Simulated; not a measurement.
# TlPb2F6Bi, PBE: a self-consistent calculation at fixed positions

Program: an electronic-structure code (development build), plane waves with its own PAW datasets. The cell is a known structure type with other elements put in, then strained and with its atoms displaced. It was generated, and needn't be a real material.

## Input

Lengths are in Å, energies in eV and positions fractional. Keys for the starting density, mixing and convergence are left out.

```yaml
crystal:
  lattice:
    - [-0.0592, 4.776725, 4.77239]
    - [4.592736, 0.047139, 4.666051]
    - [4.582259, 4.65991, 0.057615]
  atoms:
    - { symbol: Tl, position: [0.486765, 0.50855, 0.48484] }
    - { symbol: Pb, position: [0.23916, 0.24388, 0.252763] }
    - { symbol: Pb, position: [0.736871, 0.71681, 0.773893] }
    - { symbol: F, position: [0.769565, 0.226856, 0.221756] }
    - { symbol: F, position: [0.251972, 0.772099, 0.235451] }
    - { symbol: F, position: [0.24123, 0.782618, 0.773221] }
    - { symbol: F, position: [0.732364, 0.259715, 0.790902] }
    - { symbol: F, position: [0.213971, 0.245335, 0.809887] }
    - { symbol: F, position: [0.790637, 0.768008, 0.204617] }
    - { symbol: Bi, position: [0.996145, 0.022258, 0.996126] }
kpoints:
  mp_grid: { grid: [4, 4, 4], shift: [0.5, 0.5, 0.5] }
magnetization:
  spin_polarized: false
scf:
  occupations: { method: fermi_dirac }
  lower_state_search: "off"
hamiltonian:
  pseudopotentials: { kind: paw }
  xc: pbe
basis:
  ecutwfc: 420
```

## Result

- Free energy: -52501.6608 eV per cell, -5250.1661 eV per atom (its zero depends on the PAW datasets)
- Energy extrapolated to zero smearing: -52501.5432 eV per cell
- Valence electrons: 98
- k-points at the start of the run: 32
- Spin: not polarised

Electrons near each atom are the smooth valence density's integral over a sphere (radii in Å: Tl 1.40, Pb 1.40, F 0.96, Bi 1.40). The spheres may overlap, only waves up to 11 Å⁻¹ are summed, and the values aren't ionic charges.

| Atom | Electrons |
|---|---|
| Tl 1 | 11.22 |
| Pb 2 | 11.71 |
| Pb 3 | 11.71 |
| F 4 | 6.75 |
| F 5 | 6.68 |
| F 6 | 6.70 |
| F 7 | 6.67 |
| F 8 | 6.71 |
| F 9 | 6.68 |
| Bi 10 | 13.03 |

Long-wave Fourier components of the smooth valence density, as its integral over the cell times exp(-iG·r), in electrons:

| h k l | d, Å | Re | Im |
|---|---|---|---|
| 1 0 0 | 5.497 | 4.72 | -0.71 |
| 1 1 1 | 5.404 | 5.87 | -2.48 |
| 0 1 0 | 5.334 | 3.10 | -1.42 |
| 0 0 1 | 5.318 | 11.4 | -1.16 |
| 1 0 1 | 4.692 | 12.8 | 1.82 |
| 1 1 0 | 4.688 | 13.9 | -5.79 |
| 0 1 1 | 4.617 | 12.8 | -4.83 |
| 2 1 1 | 3.376 | 21.1 | 5.46 |
| 1 -1 0 | 3.315 | 21.1 | 0.25 |
| 1 0 -1 | 3.306 | 22.4 | 4.17 |
| 1 2 1 | 3.273 | 20.8 | 2.19 |
| 1 1 2 | 3.267 | 21.2 | 2.72 |
| 0 1 -1 | 3.260 | 21.1 | 0.42 |
| 2 0 1 | 2.867 | 1.60 | -1.35 |

This state isn't known to be the ground state.
